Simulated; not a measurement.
# Tl4Ge2, r2SCAN: a self-consistent calculation at fixed positions

Program: an electronic-structure code (development build), plane waves with its own PAW datasets. The cell is a known structure type with other elements put in, then strained and with its atoms displaced. It was generated, and needn't be a real material.

## Input

Lengths are in Å, energies in eV and positions fractional. Keys for the starting density, mixing and convergence are left out.

```yaml
crystal:
  lattice:
    - [1.75204, 3.235809, 0.000633]
    - [-1.848283, 3.291375, -0.015173]
    - [0.088784, -2.205842, 12.816728]
  atoms:
    - { symbol: Tl, position: [0.354245, 0.315619, 0.8707] }
    - { symbol: Tl, position: [0.736199, 0.695039, 0.117762] }
    - { symbol: Tl, position: [0.274844, 0.089273, 0.36133] }
    - { symbol: Tl, position: [0.850271, 0.837117, 0.593786] }
    - { symbol: Ge, position: [0.424864, 0.435977, 0.244891] }
    - { symbol: Ge, position: [0.52314, 0.564485, 0.732928] }
kpoints:
  mp_grid: { grid: [6, 6, 2], shift: [0.5, 0.0, 0.5] }
magnetization:
  spin_polarized: false
scf:
  occupations: { method: gaussian, width: 0.0173 }
  lower_state_search: "off"
hamiltonian:
  pseudopotentials: { kind: paw }
  xc: r2scan
basis:
  ecutwfc: 500
```

## Result

- Free energy: -54436.1971 eV per cell, -9072.6995 eV per atom (its zero depends on the PAW datasets)
- Energy extrapolated to zero smearing: -54436.1970 eV per cell
- Valence electrons: 80
- k-points at the start of the run: 36
- Spin: not polarised

Electrons near each atom are the smooth valence density's integral over a sphere (radii in Å: Tl 1.40, Ge 1.40). The spheres may overlap, only waves up to 11 Å⁻¹ are summed, and the values aren't ionic charges.

| Atom | Electrons |
|---|---|
| Tl 1 | 11.37 |
| Tl 2 | 11.42 |
| Tl 3 | 11.49 |
| Tl 4 | 11.34 |
| Ge 5 | 13.30 |
| Ge 6 | 13.05 |

Long-wave Fourier components of the smooth valence density, as its integral over the cell times exp(-iG·r), in electrons:

| h k l | d, Å | Re | Im |
|---|---|---|---|
| 0 0 1 | 12.811 | -1.63 | -2.04 |
| 0 0 2 | 6.406 | -22.3 | -2.82 |
| 0 0 3 | 4.271 | -0.30 | 3.55 |
| 1 1 -1 | 3.252 | -0.63 | -5.32 |
| 1 1 0 | 3.214 | -3.04 | 7.12 |
| 0 0 4 | 3.203 | -7.57 | -4.34 |
| 0 1 0 | 3.179 | -13.8 | 2.57 |
| 0 1 -1 | 3.154 | -5.52 | 0.22 |
| 1 0 0 | 3.103 | -20.5 | -2.91 |
| 1 1 -2 | 3.093 | -16.7 | 1.57 |
| 1 0 -1 | 3.069 | 0.11 | 1.27 |
| 0 1 1 | 3.021 | -14.5 | -5.50 |
| 1 1 1 | 2.998 | -3.89 | 6.60 |
| 1 0 1 | 2.965 | -10.7 | 0.32 |

This state isn't known to be the ground state.
